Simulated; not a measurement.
# Cd4O4H2Br2, PBE with spin-orbit coupling: a self-consistent calculation at fixed positions

Program: an electronic-structure code (development build), plane waves with its own PAW datasets. The cell is a known structure type with other elements put in, at an estimated volume. It was generated, and needn't be a real material.

## Input

Lengths are in Å, energies in eV and positions fractional. Keys for the starting density, mixing and convergence are left out.

```yaml
crystal:
  lattice:
    - [0.0, 3.844273, 0.0]
    - [6.431827, -1.922136, 0.0]
    - [3.169529, 0.0, -8.414562]
  atoms:
    - { symbol: Cd, position: [0.65087, 0.30174, 0.46014] }
    - { symbol: Cd, position: [0.34913, 0.69826, 0.53986] }
    - { symbol: Cd, position: [0.66367, 0.32734, 0.85829] }
    - { symbol: Cd, position: [0.33633, 0.67266, 0.14171] }
    - { symbol: O, position: [0.7482, 0.4964, 0.612] }
    - { symbol: O, position: [0.2518, 0.5036, 0.388] }
    - { symbol: O, position: [0.7387, 0.4774, 0.172] }
    - { symbol: O, position: [0.2613, 0.5226, 0.828] }
    - { symbol: H, position: [0.6907, 0.3814, 0.1164] }
    - { symbol: H, position: [0.3093, 0.6186, 0.8836] }
    - { symbol: Br, position: [0.49248, 0.98496, 0.7671] }
    - { symbol: Br, position: [0.50752, 0.01504, 0.2329] }
kpoints:
  mp_grid: { grid: [5, 3, 2], shift: [0.5, 0.5, 0.5] }
magnetization:
  noncollinear: true
  spin_orbit: true
scf:
  occupations: { method: fermi_dirac }
hamiltonian:
  pseudopotentials: { kind: paw_fr }
  xc: pbe
basis:
  ecutwfc: 420
```

## Result

- Free energy: -40895.4944 eV per cell, -3407.9579 eV per atom (its zero depends on the PAW datasets)
- Energy extrapolated to zero smearing: -40895.4816 eV per cell
- Valence electrons: 120
- k-points at the start of the run: 15
- Spin: spinor wavefunctions, with every site's spin moment under 0.01 μB

Electrons near each atom are the smooth valence density's integral over a sphere (radii in Å: Cd 1.40, O 0.95, H 0.66, Br 1.40). The spheres may overlap, only waves up to 11 Å⁻¹ are summed, and the values aren't ionic charges.

| Atom | Electrons |
|---|---|
| Cd 1 | 18.69 |
| Cd 2 | 18.69 |
| Cd 3 | 18.77 |
| Cd 4 | 18.77 |
| O 5 | 5.63 |
| O 6 | 5.63 |
| O 7 | 5.84 |
| O 8 | 5.84 |
| H 9 | 1.21 |
| H 10 | 1.21 |
| Br 11 | 6.10 |
| Br 12 | 6.10 |

Long-wave Fourier components of the smooth valence density, as its integral over the cell times exp(-iG·r), in electrons:

| h k l | d, Å | Re | Im |
|---|---|---|---|
| 0 0 1 | 8.415 | -13.6 | 0.00 |
| 0 1 0 | 6.019 | -40.6 | 0.00 |
| 0 1 1 | 5.997 | 17.4 | 0.00 |
| 0 1 -1 | 4.239 | -7.83 | 0.00 |
| 0 1 2 | 4.216 | 28.9 | 0.00 |
| 0 0 2 | 4.207 | 8.47 | 0.00 |
| 1 0 0 | 3.662 | -42.0 | 0.00 |
| 1 -1 0 | 3.662 | -42.0 | 0.00 |
| 1 0 1 | 3.498 | -4.65 | 0.00 |
| 1 -1 -1 | 3.498 | -4.65 | 0.00 |
| 1 0 -1 | 3.233 | 15.5 | 0.00 |
| 1 -1 1 | 3.233 | 15.5 | 0.00 |
| 0 2 1 | 3.216 | -2.57 | 0.00 |
| 0 2 0 | 3.010 | -13.2 | 0.00 |

This state isn't known to be the ground state.
